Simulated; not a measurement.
# Nd3Pd3Tl3, a composed functional: a self-consistent calculation at fixed positions

Program: an electronic-structure code (development build), plane waves with its own PAW datasets. The cell is a known structure type with other elements put in, at an estimated volume. It was generated, and needn't be a real material.

## Input

Lengths are in Å, energies in eV and positions fractional. Keys for the starting density, mixing and convergence are left out.

```yaml
crystal:
  lattice:
    - [7.825709, 0.0, 0.0]
    - [-3.912854, 6.777265, 0.0]
    - [0.0, 0.0, 4.002811]
  atoms:
    - { symbol: Nd, position: [0.585, 0.0, 0.5] }
    - { symbol: Nd, position: [0.415, 0.415, 0.5] }
    - { symbol: Nd, position: [0.0, 0.585, 0.5] }
    - { symbol: Pd, position: [0.0, 0.0, 0.5] }
    - { symbol: Tl, position: [0.245, 0.0, 0.0] }
    - { symbol: Tl, position: [0.755, 0.755, 0.0] }
    - { symbol: Tl, position: [0.0, 0.245, 0.0] }
    - { symbol: Pd, position: [0.3333, 0.6667, 0.0] }
    - { symbol: Pd, position: [0.6667, 0.3333, 0.0] }
kpoints:
  mp_grid: { grid: [3, 3, 5], shift: [0.0, 0.0, 0.0] }
magnetization:
  spin_polarized: false
scf:
  occupations: { method: fermi_dirac }
  lower_state_search: standard
hamiltonian:
  pseudopotentials: { kind: paw }
  xc: { exchange: r2scan, correlation: pbesol }
basis:
  ecutwfc: 500
```

## Result

- Free energy: -77465.6455 eV per cell, -8607.2939 eV per atom (its zero depends on the PAW datasets)
- Energy extrapolated to zero smearing: -77465.0887 eV per cell
- Valence electrons: 135
- k-points at the start of the run: 23 (the crystal's symmetry wasn't imposed)
- Spin: not polarised

Electrons near each atom are the smooth valence density's integral over a sphere (radii in Å: Nd 1.40, Pd 1.40, Tl 1.40). The spheres may overlap, only waves up to 11 Å⁻¹ are summed, and the values aren't ionic charges.

| Atom | Electrons |
|---|---|
| Nd 1 | 11.51 |
| Nd 2 | 11.51 |
| Nd 3 | 11.51 |
| Pd 4 | 17.45 |
| Tl 5 | 11.44 |
| Tl 6 | 11.45 |
| Tl 7 | 11.44 |
| Pd 8 | 17.34 |
| Pd 9 | 17.34 |

Long-wave Fourier components of the smooth valence density, as its integral over the cell times exp(-iG·r), in electrons:

| h k l | d, Å | Re | Im |
|---|---|---|---|
| 0 1 0 | 6.777 | 3.58 | 0.00 |
| 1 0 0 | 6.777 | 3.58 | 0.00 |
| 1 -1 0 | 6.777 | 3.56 | 0.00 |
| 0 0 1 | 4.003 | 14.6 | 0.00 |
| 1 1 0 | 3.913 | 22.7 | -0.79 |
| 1 -2 0 | 3.913 | 22.7 | -0.79 |
| 2 -1 0 | 3.913 | 22.7 | 0.79 |
| 0 1 1 | 3.447 | -12.0 | 0.00 |
| 0 1 -1 | 3.447 | -12.0 | 0.00 |
| 1 0 1 | 3.447 | -12.0 | 0.00 |
| 1 0 -1 | 3.447 | -12.0 | 0.00 |
| 1 -1 1 | 3.447 | -12.0 | 0.00 |
| 1 -1 -1 | 3.447 | -12.0 | 0.00 |
| 0 2 0 | 3.389 | 6.90 | 0.00 |

This state isn't known to be the ground state.
